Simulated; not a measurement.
# BiRb2NaO6, r2SCAN: a self-consistent calculation at fixed positions

Program: an electronic-structure code (development build), plane waves with its own PAW datasets. The cell is a slab in vacuum. It was generated, and needn't be a real material.

## Input

Lengths are in Å, energies in eV and positions fractional. Keys for the starting density, mixing and convergence are left out.

```yaml
crystal:
  lattice:
    - [6.085153, 0.0, 0.0]
    - [-0.011991, -6.033385, 0.0]
    - [0.0, 0.0, 12.037067]
  atoms:
    - { symbol: Bi, position: [0.618893, 0.373768, 0.256815] }
    - { symbol: Rb, position: [0.097084, 0.386894, 0.095515] }
    - { symbol: Rb, position: [0.62043, 0.872521, 0.090047] }
    - { symbol: Na, position: [0.115743, 0.88598, 0.271893] }
    - { symbol: O, position: [0.390865, 0.614333, 0.262762] }
    - { symbol: O, position: [0.846667, 0.615049, 0.278474] }
    - { symbol: O, position: [0.866618, 0.143781, 0.270644] }
    - { symbol: O, position: [0.387717, 0.144897, 0.271439] }
    - { symbol: O, position: [0.124145, 0.859877, 0.084114] }
    - { symbol: O, position: [0.620161, 0.398505, 0.104896] }
kpoints:
  mp_grid: { grid: [3, 3, 1], shift: [0.5, 0.5, 0.0] }
magnetization:
  spin_polarized: false
scf:
  occupations: { method: fermi_dirac, width: 0.023 }
  lower_state_search: "off"
hamiltonian:
  pseudopotentials: { kind: paw }
  xc: r2scan
basis:
  ecutwfc: 500
```

## Result

- Free energy: -23854.1729 eV per cell, -2385.4173 eV per atom (its zero depends on the PAW datasets)
- Energy extrapolated to zero smearing: -23854.1379 eV per cell
- Valence electrons: 78
- k-points at the start of the run: 5
- Spin: not polarised

Electrons near each atom are the smooth valence density's integral over a sphere (radii in Å: Bi 1.40, Rb 1.40, Na 1.40, O 0.95). The spheres may overlap, only waves up to 11 Å⁻¹ are summed, and the values aren't ionic charges.

| Atom | Electrons |
|---|---|
| Bi 1 | 13.69 |
| Rb 2 | 7.47 |
| Rb 3 | 7.47 |
| Na 4 | 8.48 |
| O 5 | 5.49 |
| O 6 | 5.49 |
| O 7 | 5.49 |
| O 8 | 5.53 |
| O 9 | 5.31 |
| O 10 | 5.72 |

Long-wave Fourier components of the smooth valence density, as its integral over the cell times exp(-iG·r), in electrons:

| h k l | d, Å | Re | Im |
|---|---|---|---|
| 0 0 1 | 12.037 | 18.9 | -62.4 |
| 1 0 0 | 6.085 | -4.04 | 5.23 |
| 0 1 0 | 6.033 | -5.37 | -3.36 |
| 0 0 2 | 6.019 | -32.0 | -14.6 |
| 1 0 1 | 5.431 | 4.89 | 4.56 |
| 1 0 -1 | 5.431 | -4.92 | -4.18 |
| 0 1 1 | 5.394 | -5.45 | 6.41 |
| 0 1 -1 | 5.394 | 3.23 | -3.69 |
| 1 -1 0 | 4.289 | 1.03 | -16.8 |
| 1 1 0 | 4.280 | 16.8 | -1.26 |
| 1 0 2 | 4.279 | 5.13 | -2.80 |
| 1 0 -2 | 4.279 | 4.05 | -4.86 |
| 0 1 2 | 4.261 | 4.11 | 7.84 |
| 0 1 -2 | 4.261 | 3.39 | 3.19 |

This state isn't known to be the ground state.
